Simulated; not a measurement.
# InRb2Cl6, a composed functional: a self-consistent calculation at fixed positions

Program: an electronic-structure code (development build), plane waves with its own PAW datasets. The cell is a known structure type with other elements put in, then strained and with its atoms displaced. It was generated, and needn't be a real material.

## Input

Lengths are in Å, energies in eV and positions fractional. Keys for the starting density, mixing and convergence are left out.

```yaml
crystal:
  lattice:
    - [0.010497, 5.035371, 5.188992]
    - [5.263886, 0.004771, 5.194718]
    - [5.204729, 4.98194, 0.063928]
  atoms:
    - { symbol: In, position: [0.025198, 0.98188, 0.028711] }
    - { symbol: Rb, position: [0.281742, 0.21435, 0.300371] }
    - { symbol: Rb, position: [0.773929, 0.719225, 0.772712] }
    - { symbol: Cl, position: [0.734727, 0.27114, 0.240976] }
    - { symbol: Cl, position: [0.213513, 0.741326, 0.300774] }
    - { symbol: Cl, position: [0.278687, 0.749031, 0.759622] }
    - { symbol: Cl, position: [0.73253, 0.30093, 0.712727] }
    - { symbol: Cl, position: [0.245643, 0.251836, 0.764794] }
    - { symbol: Cl, position: [0.757183, 0.781365, 0.231335] }
kpoints:
  mp_grid: { grid: [3, 3, 3], shift: [0.0, 0.5, 0.5] }
magnetization:
  spin_polarized: false
scf:
  occupations: { method: fermi_dirac, width: 0.0102 }
  lower_state_search: "off"
hamiltonian:
  pseudopotentials: { kind: paw }
  xc:
    exchange: { pbe: { weight: 1.0, kappa: 1.25, mu: 0.1928 } }
    correlation: { pbe: { weight: 1.0, beta: 0.0386 } }
basis:
  ecutwfc: 420
```

## Result

- Free energy: -18617.8078 eV per cell, -2068.6453 eV per atom (its zero depends on the PAW datasets)
- Energy extrapolated to zero smearing: -18617.8021 eV per cell
- Valence electrons: 73
- k-points at the start of the run: 14
- Spin: not polarised

Electrons near each atom are the smooth valence density's integral over a sphere (radii in Å: In 1.40, Rb 1.40, Cl 1.28). The spheres may overlap, only waves up to 11 Å⁻¹ are summed, and the values aren't ionic charges.

| Atom | Electrons |
|---|---|
| In 1 | 11.41 |
| Rb 2 | 7.45 |
| Rb 3 | 7.45 |
| Cl 4 | 6.15 |
| Cl 5 | 6.26 |
| Cl 6 | 6.16 |
| Cl 7 | 6.03 |
| Cl 8 | 6.17 |
| Cl 9 | 6.19 |

Long-wave Fourier components of the smooth valence density, as its integral over the cell times exp(-iG·r), in electrons:

| h k l | d, Å | Re | Im |
|---|---|---|---|
| 1 1 1 | 5.952 | 13.3 | -2.90 |
| 0 1 0 | 5.944 | 9.05 | 1.52 |
| 1 0 0 | 5.939 | 9.85 | -1.48 |
| 0 0 1 | 5.855 | 8.14 | -1.53 |
| 0 1 1 | 5.229 | 8.11 | -2.68 |
| 1 1 0 | 5.159 | 8.09 | -0.43 |
| 1 0 1 | 5.006 | 8.99 | -0.12 |
| 1 2 1 | 3.697 | 10.2 | 1.31 |
| 1 0 -1 | 3.648 | 9.40 | 3.05 |
| 1 -1 0 | 3.633 | 9.51 | -8.16 |
| 2 1 1 | 3.614 | 8.44 | -8.66 |
| 1 1 2 | 3.599 | 8.72 | -6.96 |
| 0 1 -1 | 3.572 | 9.59 | 7.92 |
| 0 2 1 | 3.153 | 8.78 | 0.50 |

This state isn't known to be the ground state.
